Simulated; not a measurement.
# As2, r2SCAN: a self-consistent calculation at fixed positions

Program: an electronic-structure code (development build), plane waves with its own PAW datasets. The cell is a known structure type with other elements put in, then strained and with its atoms displaced. It was generated, and needn't be a real material.

## Input

Lengths are in Å, energies in eV and positions fractional. Keys for the starting density, mixing and convergence are left out.

```yaml
crystal:
  lattice:
    - [1.844782, 3.334151, 0.01924]
    - [-1.990964, 3.418549, -0.029694]
    - [0.09179, -2.256211, 3.427589]
  atoms:
    - { symbol: As, position: [0.80593, 0.876187, 0.291639] }
    - { symbol: As, position: [0.257013, 0.155621, 0.662202] }
kpoints:
  mp_grid: { grid: [6, 6, 5], shift: [0.5, 0.5, 0.0] }
magnetization:
  spin_polarized: false
scf:
  occupations: { method: fermi_dirac }
  lower_state_search: "off"
hamiltonian:
  pseudopotentials: { kind: paw }
  xc: r2scan
basis:
  ecutwfc: 500
```

## Result

- Free energy: -9728.0250 eV per cell, -4864.0125 eV per atom (its zero depends on the PAW datasets)
- Energy extrapolated to zero smearing: -9728.0149 eV per cell
- Valence electrons: 30
- k-points at the start of the run: 90
- Spin: not polarised

Electrons near each atom are the smooth valence density's integral over a sphere (radii in Å: As 1.40). The spheres may overlap, only waves up to 11 Å⁻¹ are summed, and the values aren't ionic charges.

| Atom | Electrons |
|---|---|
| As 1 | 14.25 |
| As 2 | 14.25 |

Long-wave Fourier components of the smooth valence density, as its integral over the cell times exp(-iG·r), in electrons:

| h k l | d, Å | Re | Im |
|---|---|---|---|
| 0 0 1 | 3.423 | -8.48 | -1.24 |
| 1 1 -1 | 3.208 | -8.04 | 3.81 |
| 0 1 0 | 3.202 | 13.2 | -1.32 |
| 1 0 0 | 3.136 | 3.12 | -0.62 |
| 0 1 -1 | 2.864 | -18.1 | 4.53 |
| 1 1 0 | 2.817 | -12.2 | 3.74 |
| 1 0 -1 | 2.734 | -17.2 | 6.14 |
| 1 1 -2 | 2.045 | 12.2 | -8.14 |
| 1 0 1 | 2.040 | 12.3 | -0.65 |
| 0 1 1 | 2.025 | 6.52 | 0.29 |
| 1 2 -1 | 1.978 | 5.13 | -3.09 |
| 1 -1 0 | 1.916 | 11.7 | -1.15 |
| 2 1 -1 | 1.904 | 8.98 | -6.69 |
| 0 1 -2 | 1.776 | 1.51 | -0.62 |

This state isn't known to be the ground state.
